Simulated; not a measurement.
# Li4Br4, r2SCAN: a self-consistent calculation at fixed positions

Program: an electronic-structure code (development build), plane waves with its own PAW datasets. The cell is a known structure type with other elements put in, at an estimated volume, with no exact symmetry. It was generated, and needn't be a real material.

## Input

Lengths are in Å, energies in eV and positions fractional. Keys for the starting density, mixing and convergence are left out.

```yaml
crystal:
  lattice:
    - [3.75587694, -0.03592395, -0.00555177]
    - [-0.06160002, 6.4555398, -0.03725779]
    - [-0.06558441, -0.03603166, 6.36193781]
  atoms:
    - { symbol: Li, position: [0.117581, 0.502598, 0.461184] }
    - { symbol: Li, position: [0.625242, 0.004784, 0.459582] }
    - { symbol: Li, position: [0.128891, 0.50136, 0.954816] }
    - { symbol: Li, position: [0.641652, 0.99997, 0.961647] }
    - { symbol: Br, position: [0.127537, 0.160899, 0.70674] }
    - { symbol: Br, position: [0.631996, 0.666239, 0.709821] }
    - { symbol: Br, position: [0.132952, 0.833718, 0.211564] }
    - { symbol: Br, position: [0.62817, 0.32835, 0.215206] }
kpoints:
  mp_grid: { grid: [5, 3, 3], shift: [0.0, 0.5, 0.0] }
magnetization:
  spin_polarized: false
scf:
  occupations: { method: gaussian, width: 0.0182 }
  lower_state_search: "off"
hamiltonian:
  pseudopotentials: { kind: paw }
  xc: r2scan
basis:
  ecutwfc: 500
```

## Result

- Free energy: -12005.6859 eV per cell, -1500.7107 eV per atom (its zero depends on the PAW datasets)
- Energy extrapolated to zero smearing: -12005.6859 eV per cell
- Valence electrons: 40
- k-points at the start of the run: 23
- Spin: not polarised

Electrons near each atom are the smooth valence density's integral over a sphere (radii in Å: Li 1.40, Br 1.40). The spheres may overlap, only waves up to 11 Å⁻¹ are summed, and the values aren't ionic charges.

| Atom | Electrons |
|---|---|
| Li 1 | 2.64 |
| Li 2 | 2.67 |
| Li 3 | 2.61 |
| Li 4 | 2.64 |
| Br 5 | 6.19 |
| Br 6 | 6.19 |
| Br 7 | 6.19 |
| Br 8 | 6.19 |

Long-wave Fourier components of the smooth valence density, as the integral over the cell of the density times exp(-iG·r), in electrons:

| h k l | d, Å | Re | Im |
|---|---|---|---|
| 0 1 0 | 6.454 | 0.35 | -0.01 |
| 0 0 1 | 6.362 | -0.39 | -0.03 |
| 0 1 -1 | 4.557 | 0.25 | 0.31 |
| 0 1 1 | 4.505 | -0.18 | 0.07 |
| 1 0 0 | 3.755 | 0.19 | 0.18 |
| 1 -1 0 | 3.273 | -0.79 | 0.38 |
| 1 0 -1 | 3.251 | 0.07 | -0.21 |
| 0 2 0 | 3.227 | 0.98 | -0.44 |
| 1 1 0 | 3.219 | -0.50 | 0.73 |
| 1 0 1 | 3.217 | -0.06 | 0.23 |
| 0 0 2 | 3.181 | -4.90 | -2.46 |
| 1 -1 -1 | 2.916 | 4.82 | -8.12 |
| 1 -1 1 | 2.905 | -7.74 | 5.58 |
| 0 2 -1 | 2.892 | -9.06 | 2.04 |

This state isn't known to be the ground state.
